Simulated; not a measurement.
# PLiS4, PBEsol: a self-consistent calculation at fixed positions

Program: an electronic-structure code (development build), plane waves with its own PAW datasets. The cell is a crystal's, with a point defect. It was generated, and needn't be a real material.

## Input

Lengths are in Å, energies in eV and positions fractional. Keys for the starting density, mixing and convergence are left out.

```yaml
crystal:
  lattice:
    - [-0.007076, 5.846882, -0.040629]
    - [5.824107, -0.007076, 0.004496]
    - [2.905023, 2.951461, -4.539042]
  atoms:
    - { symbol: P, position: [0.746826, 0.258221, 0.491555] }
    - { symbol: Li, position: [0.505606, 0.506159, 0.99849] }
    - { symbol: S, position: [0.427293, 0.923068, 0.725684] }
    - { symbol: S, position: [0.061917, 0.149622, 0.27149] }
    - { symbol: S, position: [0.841503, 0.330796, 0.750164] }
    - { symbol: S, position: [0.65183, 0.592882, 0.260897] }
kpoints:
  mp_grid: { grid: [4, 4, 4], shift: [0.0, 0.5, 0.5] }
magnetization:
  spin_polarized: false
scf:
  occupations: { method: fermi_dirac }
  lower_state_search: "off"
hamiltonian:
  pseudopotentials: { kind: paw }
  xc: pbesol
basis:
  ecutwfc: 420
```

## Result

- Free energy: -4483.3385 eV per cell, -747.2231 eV per atom (its zero depends on the PAW datasets)
- Energy extrapolated to zero smearing: -4483.2154 eV per cell
- Valence electrons: 32
- k-points at the start of the run: 32
- Spin: not polarised

Electrons near each atom are the smooth valence density's integral over a sphere (radii in Å: P 1.39, Li 1.40, S 1.32). The spheres may overlap, only waves up to 11 Å⁻¹ are summed, and the values aren't ionic charges.

| Atom | Electrons |
|---|---|
| P 1 | 5.56 |
| Li 2 | 2.85 |
| S 3 | 5.29 |
| S 4 | 5.31 |
| S 5 | 5.19 |
| S 6 | 5.25 |

Long-wave Fourier components of the smooth valence density, as its integral over the cell times exp(-iG·r), in electrons:

| h k l | d, Å | Re | Im |
|---|---|---|---|
| 1 0 1 | 4.941 | -1.66 | -5.88 |
| 0 1 0 | 4.900 | -1.76 | -6.04 |
| 0 1 1 | 4.893 | -2.26 | 6.08 |
| 1 0 0 | 4.879 | -2.36 | 6.96 |
| 0 0 1 | 4.521 | -2.30 | -0.12 |
| 1 -1 0 | 4.131 | -1.31 | 0.79 |
| 1 1 1 | 4.121 | -1.37 | -0.45 |
| 1 -1 1 | 3.066 | 3.67 | -9.89 |
| 1 1 2 | 3.059 | 3.51 | 10.1 |
| 1 -1 -1 | 3.033 | 3.27 | 9.66 |
| 1 1 0 | 3.032 | 3.91 | -9.72 |
| 2 0 1 | 2.923 | -5.09 | -0.33 |
| 0 2 1 | 2.912 | -5.33 | -0.12 |
| 1 0 2 | 2.694 | -2.22 | 0.27 |

This state isn't known to be the ground state.
